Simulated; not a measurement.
# Fe2Ni4S8, a composed functional: a self-consistent calculation at fixed positions

Program: an electronic-structure code (development build), plane waves with its own PAW datasets. The cell is disordered. It was generated, and needn't be a real material.

## Input

Lengths are in Å, energies in eV and positions fractional. Keys for the starting density, mixing and convergence are left out.

```yaml
crystal:
  lattice:
    - [7.208319, 0.734778, -0.095702]
    - [0.408898, 5.228506, 0.905354]
    - [-1.427918, 0.060649, 5.981413]
  atoms:
    - { symbol: Fe, position: [0.056578, 0.112786, 0.566463] }
    - { symbol: Fe, position: [0.431095, 0.380756, 0.427593] }
    - { symbol: Ni, position: [0.156482, 0.612188, 0.027726] }
    - { symbol: Ni, position: [0.372461, 0.947643, 0.112522] }
    - { symbol: Ni, position: [0.815632, 0.93753, 0.800423] }
    - { symbol: Ni, position: [0.139816, 0.584331, 0.598649] }
    - { symbol: S, position: [0.9621, 0.893004, 0.223806] }
    - { symbol: S, position: [0.703803, 0.67314, 0.096005] }
    - { symbol: S, position: [0.725885, 0.466946, 0.734505] }
    - { symbol: S, position: [0.715438, 0.234099, 0.258812] }
    - { symbol: S, position: [0.520455, 0.216772, 0.865711] }
    - { symbol: S, position: [0.410546, 0.841628, 0.659888] }
    - { symbol: S, position: [0.672461, 0.824188, 0.431995] }
    - { symbol: S, position: [0.035279, 0.216496, 0.959191] }
kpoints:
  mp_grid: { grid: [3, 4, 3], shift: [0.0, 0.0, 0.0] }
magnetization:
  spin_polarized: false
scf:
  occupations: { method: tetrahedron }
  lower_state_search: "off"
hamiltonian:
  pseudopotentials: { kind: paw }
  xc: { exchange: { slater: 0.66, rpbe: 0.34 }, correlation: vwn5 }
basis:
  ecutwfc: 420
```

## Result

- Free energy: -39224.8295 eV per cell, -2801.7735 eV per atom (its zero depends on the PAW datasets)
- Valence electrons: 152
- k-points at the start of the run: 19
- Spin: not polarised

Electrons near each atom are the smooth valence density's integral over a sphere (radii in Å: Fe 1.40, Ni 1.38, S 1.32). The spheres may overlap, only waves up to 11 Å⁻¹ are summed, and the values aren't ionic charges.

| Atom | Electrons |
|---|---|
| Fe 1 | 15.26 |
| Fe 2 | 15.18 |
| Ni 3 | 17.32 |
| Ni 4 | 17.32 |
| Ni 5 | 17.54 |
| Ni 6 | 17.27 |
| S 7 | 5.37 |
| S 8 | 5.31 |
| S 9 | 5.33 |
| S 10 | 5.35 |
| S 11 | 5.27 |
| S 12 | 5.11 |
| S 13 | 5.39 |
| S 14 | 5.33 |

Long-wave Fourier components of the smooth valence density, as its integral over the cell times exp(-iG·r), in electrons:

| h k l | d, Å | Re | Im |
|---|---|---|---|
| 1 0 0 | 6.855 | 10.5 | -17.9 |
| 0 0 1 | 5.834 | -0.78 | 10.7 |
| 1 0 -1 | 5.215 | 8.69 | -18.5 |
| 0 1 0 | 5.125 | 8.09 | 11.7 |
| 1 1 0 | 4.625 | 5.12 | 27.0 |
| 0 1 1 | 4.324 | 10.5 | 20.2 |
| 1 0 1 | 3.936 | -12.8 | 22.7 |
| 1 -1 0 | 3.728 | -4.83 | 11.3 |
| 1 -1 -1 | 3.689 | -9.95 | -12.4 |
| 1 1 1 | 3.626 | -22.5 | -2.21 |
| 1 1 -1 | 3.623 | 2.44 | -5.29 |
| 0 1 -1 | 3.505 | 14.0 | 14.5 |
| 2 0 0 | 3.428 | -1.44 | -5.53 |
| 2 0 -1 | 3.396 | -27.9 | 15.4 |

This state isn't known to be the ground state.
